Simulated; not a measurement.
# IrPb3N, a composed functional: a self-consistent calculation at fixed positions

Program: an electronic-structure code (development build), plane waves with its own PAW datasets. The cell is a known structure type with other elements put in, then strained and with its atoms displaced. It was generated, and needn't be a real material.

## Input

Lengths are in Å, energies in eV and positions fractional. Keys for the starting density, mixing and convergence are left out.

```yaml
crystal:
  lattice:
    - [4.89293, -0.012119, 0.013431]
    - [-0.012119, 4.796606, 0.03264]
    - [0.013431, 0.03264, 4.817684]
  atoms:
    - { symbol: Ir, position: [0.014545, 0.026993, 0.028939] }
    - { symbol: Pb, position: [0.033625, 0.501343, 0.486177] }
    - { symbol: Pb, position: [0.484214, 0.014093, 0.488517] }
    - { symbol: Pb, position: [0.501106, 0.573408, 0.964013] }
    - { symbol: "N", position: [0.494192, 0.484978, 0.537451] }
kpoints:
  mp_grid: { grid: [4, 4, 4], shift: [0.5, 0.5, 0.0] }
magnetization:
  spin_polarized: false
scf:
  occupations: { method: fermi_dirac, width: 0.1407 }
  lower_state_search: "off"
hamiltonian:
  pseudopotentials: { kind: paw }
  xc:
    exchange: { pbe: { weight: 1.0, kappa: 1.211, mu: 0.1127 } }
    correlation: pbe
basis:
  ecutwfc: 420
```

## Result

- Free energy: -47306.5116 eV per cell, -9461.3023 eV per atom (its zero depends on the PAW datasets)
- Energy extrapolated to zero smearing: -47306.4063 eV per cell
- Valence electrons: 64
- k-points at the start of the run: 32
- Spin: not polarised

Electrons near each atom are the smooth valence density's integral over a sphere (radii in Å: Ir 1.40, Pb 1.40, N 1.02). The spheres may overlap, only waves up to 11 Å⁻¹ are summed, and the values aren't ionic charges.

| Atom | Electrons |
|---|---|
| Ir 1 | 15.53 |
| Pb 2 | 11.98 |
| Pb 3 | 11.99 |
| Pb 4 | 12.07 |
| N 5 | 4.79 |

Long-wave Fourier components of the smooth valence density, as its integral over the cell times exp(-iG·r), in electrons:

| h k l | d, Å | Re | Im |
|---|---|---|---|
| 1 0 0 | 4.893 | -1.47 | -4.63 |
| 0 0 1 | 4.817 | -1.53 | -0.84 |
| 0 1 0 | 4.796 | -0.35 | 1.17 |
| 1 0 1 | 3.442 | 6.17 | -3.14 |
| 1 -1 0 | 3.434 | 5.94 | 4.47 |
| 1 0 -1 | 3.423 | 6.89 | 6.60 |
| 0 1 1 | 3.422 | 6.02 | -1.59 |
| 1 1 0 | 3.417 | 5.37 | -4.51 |
| 0 1 -1 | 3.376 | 8.16 | 7.15 |
| 1 1 1 | 2.805 | 25.5 | -5.65 |
| 1 -1 -1 | 2.804 | 26.0 | 2.23 |
| 1 -1 1 | 2.788 | 24.9 | 5.23 |
| 1 1 -1 | 2.769 | 24.7 | -8.66 |
| 2 0 0 | 2.446 | 27.4 | -2.55 |

This state isn't known to be the ground state.
